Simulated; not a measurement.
# H3ZnCs, a composed functional: a self-consistent calculation at fixed positions

Program: an electronic-structure code (development build), plane waves with its own PAW datasets. The cell is a known structure type with other elements put in, then strained and with its atoms displaced. It was generated, and needn't be a real material.

## Input

Lengths are in Å, energies in eV and positions fractional. Keys for the starting density, mixing and convergence are left out.

```yaml
crystal:
  lattice:
    - [4.223986, -0.024214, -0.021533]
    - [-0.024214, 4.24557, 0.022432]
    - [-0.021533, 0.022432, 4.242068]
  atoms:
    - { symbol: H, position: [0.995359, 0.511538, 0.516963] }
    - { symbol: H, position: [0.521751, 0.997776, 0.508845] }
    - { symbol: H, position: [0.493208, 0.504996, 0.986771] }
    - { symbol: Zn, position: [0.512737, 0.499943, 0.505975] }
    - { symbol: Cs, position: [0.978814, 0.97825, 0.986496] }
kpoints:
  mp_grid: { grid: [4, 4, 4], shift: [0.5, 0.5, 0.5] }
magnetization:
  spin_polarized: false
scf:
  occupations: { method: fermi_dirac }
  lower_state_search: "off"
hamiltonian:
  pseudopotentials: { kind: paw }
  xc: { exchange: { rpw86: 0.34, rpbe: 0.66 }, correlation: pbesol }
basis:
  ecutwfc: 420
```

## Result

- Free energy: -9092.3832 eV per cell, -1818.4766 eV per atom (its zero depends on the PAW datasets)
- Energy extrapolated to zero smearing: -9092.3794 eV per cell
- Valence electrons: 24
- k-points at the start of the run: 32
- Spin: not polarised

Electrons near each atom are the smooth valence density's integral over a sphere (radii in Å: H 0.66, Zn 1.40, Cs 1.40). The spheres may overlap, only waves up to 11 Å⁻¹ are summed, and the values aren't ionic charges.

| Atom | Electrons |
|---|---|
| H 1 | 0.62 |
| H 2 | 0.62 |
| H 3 | 0.62 |
| Zn 4 | 10.96 |
| Cs 5 | 6.75 |

Long-wave Fourier components of the smooth valence density, as its integral over the cell times exp(-iG·r), in electrons:

| h k l | d, Å | Re | Im |
|---|---|---|---|
| 0 1 0 | 4.245 | -5.67 | 0.79 |
| 0 0 1 | 4.242 | -5.64 | 1.02 |
| 1 0 0 | 4.224 | -5.64 | 1.56 |
| 0 1 1 | 3.016 | 10.6 | 0.19 |
| 1 -1 0 | 3.011 | 10.6 | -0.61 |
| 1 0 -1 | 3.008 | 10.6 | -0.35 |
| 0 1 -1 | 2.985 | 10.6 | 0.54 |
| 1 0 1 | 2.978 | 10.4 | -0.56 |
| 1 1 0 | 2.977 | 10.4 | 0.23 |
| 1 -1 -1 | 2.473 | -3.80 | 0.22 |
| 1 -1 1 | 2.439 | -3.81 | 1.00 |
| 1 1 1 | 2.437 | -3.91 | 1.35 |
| 1 1 -1 | 2.437 | -3.87 | 0.59 |
| 0 2 0 | 2.123 | 9.12 | 0.16 |

This state isn't known to be the ground state.
